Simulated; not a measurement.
# Al2Th, r2SCAN: a self-consistent calculation at fixed positions

Program: an electronic-structure code (development build), plane waves with its own PAW datasets. The cell is strained, with displaced atoms. It was generated, and needn't be a real material.

## Input

Lengths are in Å, energies in eV and positions fractional. Keys for the starting density, mixing and convergence are left out.

```yaml
crystal:
  lattice:
    - [4.365215, -0.064844, -0.032051]
    - [-2.238764, 3.8492, 0.026756]
    - [-0.0304, 0.011752, 4.109556]
  atoms:
    - { symbol: Al, position: [0.341635, 0.613599, 0.491021] }
    - { symbol: Al, position: [0.627491, 0.270176, 0.443883] }
    - { symbol: Th, position: [0.024482, 0.936431, 0.981965] }
kpoints:
  mp_grid: { grid: [5, 5, 5], shift: [0.0, 0.5, 0.5] }
magnetization:
  spin_polarized: false
scf:
  occupations: { method: fermi_dirac }
  lower_state_search: "off"
hamiltonian:
  pseudopotentials: { kind: paw }
  xc: r2scan
basis:
  ecutwfc: 500
```

## Result

- Free energy: -14326.5743 eV per cell, -4775.5248 eV per atom (its zero depends on the PAW datasets)
- Energy extrapolated to zero smearing: -14326.5619 eV per cell
- Valence electrons: 18
- k-points at the start of the run: 63
- Spin: not polarised

Electrons near each atom are the smooth valence density's integral over a sphere (radii in Å: Al 1.40, Th 1.40). The spheres may overlap, only waves up to 11 Å⁻¹ are summed, and the values aren't ionic charges.

| Atom | Electrons |
|---|---|
| Al 1 | 2.29 |
| Al 2 | 2.32 |
| Th 3 | 8.49 |

Long-wave Fourier components of the smooth valence density, as the integral over the cell of the density times exp(-iG·r), in electrons:

| h k l | d, Å | Re | Im |
|---|---|---|---|
| 0 0 1 | 4.109 | 3.74 | 0.17 |
| 1 -1 0 | 3.837 | 3.98 | -2.78 |
| 0 1 0 | 3.816 | 4.20 | 1.81 |
| 1 0 0 | 3.741 | 4.04 | -1.00 |
| 1 -1 -1 | 2.826 | 2.90 | -2.16 |
| 0 1 1 | 2.804 | 2.94 | 1.67 |
| 0 1 -1 | 2.789 | 3.40 | 0.94 |
| 1 -1 1 | 2.783 | 2.94 | -1.31 |
| 1 0 -1 | 2.780 | 3.33 | -0.84 |
| 1 0 1 | 2.753 | 3.45 | 0.05 |
| 1 -2 0 | 2.226 | 0.85 | -1.27 |
| 2 -1 0 | 2.182 | 0.98 | -0.95 |
| 1 1 0 | 2.170 | 1.27 | 0.28 |
| 0 0 2 | 2.055 | 0.94 | 0.18 |

This state isn't known to be the ground state.
